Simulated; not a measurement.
# Pt4Gd2, PBE +U: a self-consistent calculation at fixed positions

Program: an electronic-structure code (development build), plane waves with its own PAW datasets. The cell matches entry 1522996 of the Crystallography Open Database, at 1.012 times its volume per atom.

## Input

Lengths are in Å, energies in eV and positions fractional. Keys for the starting density, mixing and convergence are left out.

```yaml
crystal:
  lattice:
    - [0.0, 3.83215979, 3.83215979]
    - [3.83215979, 0.0, 3.83215979]
    - [3.83215979, 3.83215979, 0.0]
  atoms:
    - { symbol: Pt, position: [0.625, 0.625, 0.625] }
    - { symbol: Pt, position: [0.125, 0.625, 0.625] }
    - { symbol: Pt, position: [0.625, 0.625, 0.125] }
    - { symbol: Pt, position: [0.625, 0.125, 0.625] }
    - { symbol: Gd, position: [0.0, 0.0, 0.0], spin: 7.0 }
    - { symbol: Gd, position: [0.25, 0.25, 0.25], spin: 7.0 }
kpoints:
  mp_grid: { grid: [4, 4, 4], shift: [0.0, 0.0, 0.0] }
magnetization:
  spin_polarized: true
scf:
  occupations: { method: cold, width: 0.1739 }
hamiltonian:
  pseudopotentials: { kind: paw }
  xc: pbe
  hubbard:
    projectors: all-electron-ortho-atomic
    sites: [{ species: Gd, l: f, u_eff: 2.64 }]
basis:
  ecutwfc: 420
```

## Result

- Free energy: -68762.7772 eV per cell, -11460.4629 eV per atom (its zero depends on the PAW datasets)
- Energy extrapolated to zero smearing: -68762.7778 eV per cell
- Valence electrons: 108
- k-points at the start of the run: 8
- Spin: collinear
- Total spin moment of the cell: about 14.4 μB

Electrons near each atom are the smooth valence density's integral over a sphere (radii in Å: Pt 1.40, Gd 1.40). The spheres may overlap, only waves up to 11 Å⁻¹ are summed, and the values aren't ionic charges. The spin moments are the program's own, from other spheres that don't overlap.

| Atom | Electrons | Spin moment, μB |
|---|---|---|
| Pt 1 | 17.12 | -0.03 |
| Pt 2 | 17.12 | -0.03 |
| Pt 3 | 17.12 | -0.03 |
| Pt 4 | 17.12 | -0.03 |
| Gd 5 | 15.73 | 7.11 |
| Gd 6 | 15.73 | 7.11 |

Long-wave Fourier components of the smooth valence density, as its integral over the cell times exp(-iG·r), in electrons:

| h k l | d, Å | Re | Im |
|---|---|---|---|
| 0 0 1 | 4.425 | -6.51 | 6.51 |
| 0 1 0 | 4.425 | -6.51 | 6.51 |
| 1 0 0 | 4.425 | -6.51 | 6.51 |
| 1 1 1 | 4.425 | -6.51 | -6.51 |
| 0 1 -1 | 2.710 | 18.7 | 0.00 |
| 1 0 -1 | 2.710 | 18.7 | 0.00 |
| 1 1 2 | 2.710 | 18.7 | 0.00 |
| 1 -1 0 | 2.710 | 18.7 | 0.00 |
| 1 2 1 | 2.710 | 18.7 | 0.00 |
| 2 1 1 | 2.710 | 18.7 | 0.00 |
| 0 1 2 | 2.311 | 19.3 | 19.3 |
| 0 2 1 | 2.311 | 19.3 | 19.3 |
| 1 0 2 | 2.311 | 19.3 | 19.3 |
| 1 1 -1 | 2.311 | 19.3 | -19.3 |

This state isn't known to be the ground state.
